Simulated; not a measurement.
# O9Ta2Na2Ca3, PBE: a self-consistent calculation at fixed positions

Program: an electronic-structure code (development build), plane waves with its own PAW datasets. The cell is disordered. It was generated, and needn't be a real material.

## Input

Lengths are in Å, energies in eV and positions fractional. Keys for the starting density, mixing and convergence are left out.

```yaml
crystal:
  lattice:
    - [7.177258, -0.024827, 0.347411]
    - [-1.478881, 5.368071, 1.199305]
    - [-1.535886, -1.193372, 6.062422]
  atoms:
    - { symbol: O, position: [0.651612, 0.524446, 0.230371] }
    - { symbol: O, position: [0.840863, 0.160723, 0.654251] }
    - { symbol: O, position: [0.882487, 0.843248, 0.175151] }
    - { symbol: O, position: [0.184212, 0.55359, 0.844542] }
    - { symbol: O, position: [0.425116, 0.16875, 0.443428] }
    - { symbol: O, position: [0.880724, 0.646016, 0.977028] }
    - { symbol: O, position: [0.419573, 0.682555, 0.529115] }
    - { symbol: O, position: [0.187539, 0.792726, 0.076061] }
    - { symbol: O, position: [0.225257, 0.108538, 0.231676] }
    - { symbol: Ta, position: [0.649548, 0.959714, 0.347836] }
    - { symbol: Ta, position: [0.955628, 0.251574, 0.018267] }
    - { symbol: Na, position: [0.683516, 0.485111, 0.611982] }
    - { symbol: Na, position: [0.050523, 0.888864, 0.714066] }
    - { symbol: Ca, position: [0.580003, 0.847103, 0.873347] }
    - { symbol: Ca, position: [0.404358, 0.282718, 0.939625] }
    - { symbol: Ca, position: [0.108804, 0.393852, 0.484979] }
kpoints:
  mp_grid: { grid: [3, 3, 3], shift: [0.0, 0.0, 0.5] }
magnetization:
  spin_polarized: false
scf:
  occupations: { method: fermi_dirac }
  lower_state_search: "off"
hamiltonian:
  pseudopotentials: { kind: paw }
  xc: pbe
basis:
  ecutwfc: 420
```

## Result

- Free energy: -33382.3543 eV per cell, -2086.3971 eV per atom (its zero depends on the PAW datasets)
- Energy extrapolated to zero smearing: -33382.1871 eV per cell
- Valence electrons: 128
- k-points at the start of the run: 14
- Spin: not polarised

Electrons near each atom are the smooth valence density's integral over a sphere (radii in Å: O 0.95, Ta 1.40, Na 1.40, Ca 1.40). The spheres may overlap, only waves up to 11 Å⁻¹ are summed, and the values aren't ionic charges.

| Atom | Electrons |
|---|---|
| O 1 | 5.39 |
| O 2 | 5.56 |
| O 3 | 5.41 |
| O 4 | 5.49 |
| O 5 | 5.41 |
| O 6 | 5.43 |
| O 7 | 5.51 |
| O 8 | 5.26 |
| O 9 | 5.39 |
| Ta 10 | 10.62 |
| Ta 11 | 10.72 |
| Na 12 | 8.47 |
| Na 13 | 8.41 |
| Ca 14 | 8.51 |
| Ca 15 | 8.47 |
| Ca 16 | 8.45 |

Long-wave Fourier components of the smooth valence density, as its integral over the cell times exp(-iG·r), in electrons:

| h k l | d, Å | Re | Im |
|---|---|---|---|
| 1 0 0 | 6.841 | 3.90 | 6.51 |
| 0 0 1 | 6.241 | 5.33 | 1.69 |
| 0 1 0 | 5.507 | 2.46 | -0.33 |
| 1 0 -1 | 5.086 | 10.5 | -7.55 |
| 1 -1 0 | 4.906 | 5.75 | 5.53 |
| 1 0 1 | 4.248 | 14.6 | 1.65 |
| 0 1 1 | 4.212 | -1.56 | -4.30 |
| 1 -1 -1 | 4.205 | 5.37 | -1.24 |
| 0 1 -1 | 4.051 | 3.93 | 13.3 |
| 1 1 0 | 3.859 | -5.02 | -0.76 |
| 1 -1 1 | 3.583 | -1.35 | -10.7 |
| 2 0 0 | 3.420 | 3.10 | -9.02 |
| 1 1 -1 | 3.396 | -0.53 | -8.83 |
| 2 -1 0 | 3.282 | -6.60 | 6.18 |

This state isn't known to be the ground state.
